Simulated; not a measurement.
# K2NiBe2, a composed functional: a self-consistent calculation at fixed positions

Program: an electronic-structure code (development build), plane waves with its own PAW datasets. The cell is a known structure type with other elements put in, at an estimated volume. It was generated, and needn't be a real material.

## Input

Lengths are in Å, energies in eV and positions fractional. Keys for the starting density, mixing and convergence are left out.

```yaml
crystal:
  lattice:
    - [0.0, 4.00345, 0.0]
    - [4.00345, 0.0, 0.0]
    - [2.001725, 2.001725, -6.501454]
  atoms:
    - { symbol: K, position: [0.6574, 0.6574, 0.6852] }
    - { symbol: K, position: [0.3426, 0.3426, 0.3148] }
    - { symbol: Ni, position: [0.0, 0.0, 0.0] }
    - { symbol: Be, position: [0.8686, 0.8686, 0.2628] }
    - { symbol: Be, position: [0.1314, 0.1314, 0.7372] }
kpoints:
  mp_grid: { grid: [5, 5, 3], shift: [0.0, 0.0, 0.0] }
magnetization:
  spin_polarized: false
scf:
  occupations: { method: fermi_dirac, width: 0.0161 }
  lower_state_search: "off"
hamiltonian:
  pseudopotentials: { kind: paw }
  xc: { exchange: r2scan, correlation: pbe }
basis:
  ecutwfc: 500
```

## Result

- Free energy: -9107.6479 eV per cell, -1821.5296 eV per atom (its zero depends on the PAW datasets)
- Energy extrapolated to zero smearing: -9107.6462 eV per cell
- Valence electrons: 40
- k-points at the start of the run: 24
- Spin: not polarised

Electrons near each atom are the smooth valence density's integral over a sphere (radii in Å: K 1.40, Ni 1.38, Be 1.31). The spheres may overlap, only waves up to 11 Å⁻¹ are summed, and the values aren't ionic charges.

| Atom | Electrons |
|---|---|
| K 1 | 7.98 |
| K 2 | 7.98 |
| Ni 3 | 17.81 |
| Be 4 | 2.65 |
| Be 5 | 2.65 |

Long-wave Fourier components of the smooth valence density, as its integral over the cell times exp(-iG·r), in electrons:

| h k l | d, Å | Re | Im |
|---|---|---|---|
| 0 0 1 | 6.502 | 10.7 | 0.00 |
| 0 1 0 | 3.826 | 9.70 | 0.00 |
| 0 1 1 | 3.826 | 9.70 | 0.00 |
| 1 0 0 | 3.826 | 9.70 | 0.00 |
| 1 0 1 | 3.826 | 9.70 | 0.00 |
| 0 0 2 | 3.251 | 5.34 | 0.00 |
| 0 1 2 | 2.941 | 22.5 | 0.00 |
| 0 1 -1 | 2.941 | 22.5 | 0.00 |
| 1 0 2 | 2.941 | 22.5 | 0.00 |
| 1 0 -1 | 2.941 | 22.5 | 0.00 |
| 1 1 1 | 2.831 | 23.7 | 0.00 |
| 1 -1 0 | 2.831 | 23.7 | 0.00 |
| 1 1 0 | 2.595 | 9.08 | 0.00 |
| 1 1 2 | 2.595 | 9.07 | 0.00 |

This state isn't known to be the ground state.
